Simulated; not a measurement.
# Au2Ca4Ni2, PBE with spin-orbit coupling: a self-consistent calculation at fixed positions

Program: an electronic-structure code (development build), plane waves with its own PAW datasets. The cell is a known structure type with other elements put in, at an estimated volume. It was generated, and needn't be a real material.

## Input

Lengths are in Å, energies in eV and positions fractional. Keys for the starting density, mixing and convergence are left out.

```yaml
crystal:
  lattice:
    - [3.606155, 0.0, 0.0]
    - [1.803078, -9.094532, 0.0]
    - [0.0, 0.0, -4.953052]
  atoms:
    - { symbol: Au, position: [0.04026, 0.91948, 0.75] }
    - { symbol: Au, position: [0.95974, 0.08052, 0.25] }
    - { symbol: Ca, position: [0.21499, 0.57002, 0.75] }
    - { symbol: Ca, position: [0.78501, 0.42998, 0.25] }
    - { symbol: Ni, position: [0.80663, 0.38674, 0.75] }
    - { symbol: Ni, position: [0.19337, 0.61326, 0.25] }
    - { symbol: Ca, position: [0.39767, 0.20466, 0.75] }
    - { symbol: Ca, position: [0.60233, 0.79534, 0.25] }
kpoints:
  mp_grid: { grid: [5, 2, 4], shift: [0.5, 0.5, 0.5] }
magnetization:
  noncollinear: true
  spin_orbit: true
scf:
  occupations: { method: fermi_dirac, width: 0.0732 }
hamiltonian:
  pseudopotentials: { kind: paw_fr }
  xc: pbe
basis:
  ecutwfc: 420
```

## Result

- Free energy: -45320.3764 eV per cell, -5665.0470 eV per atom (its zero depends on the PAW datasets)
- Energy extrapolated to zero smearing: -45320.3448 eV per cell
- Valence electrons: 114
- k-points at the start of the run: 10
- Spin: spinor wavefunctions, with every site's spin moment under 0.01 μB

Electrons near each atom are the smooth valence density's integral over a sphere (radii in Å: Au 1.40, Ca 1.40, Ni 1.38). The spheres may overlap, only waves up to 11 Å⁻¹ are summed, and the values aren't ionic charges.

| Atom | Electrons |
|---|---|
| Au 1 | 17.78 |
| Au 2 | 17.78 |
| Ca 3 | 8.95 |
| Ca 4 | 8.95 |
| Ni 5 | 17.91 |
| Ni 6 | 17.91 |
| Ca 7 | 8.67 |
| Ca 8 | 8.67 |

Long-wave Fourier components of the smooth valence density, as its integral over the cell times exp(-iG·r), in electrons:

| h k l | d, Å | Re | Im |
|---|---|---|---|
| 0 1 0 | 9.095 | -6.48 | 0.00 |
| 0 2 0 | 4.547 | 17.9 | 0.00 |
| 0 1 1 | 4.350 | 13.7 | 0.00 |
| 0 1 -1 | 4.350 | -13.7 | 0.00 |
| 1 0 0 | 3.537 | 28.7 | 0.00 |
| 1 1 0 | 3.537 | 28.7 | 0.00 |
| 0 2 1 | 3.350 | -34.2 | 0.00 |
| 0 2 -1 | 3.350 | 34.2 | 0.00 |
| 1 2 0 | 3.099 | -10.0 | 0.00 |
| 1 -1 0 | 3.099 | -10.0 | 0.00 |
| 0 3 0 | 3.031 | 4.44 | 0.00 |
| 1 0 1 | 2.879 | -2.27 | 0.00 |
| 1 0 -1 | 2.879 | 2.27 | 0.00 |
| 1 1 1 | 2.879 | 2.28 | 0.00 |

This state isn't known to be the ground state.
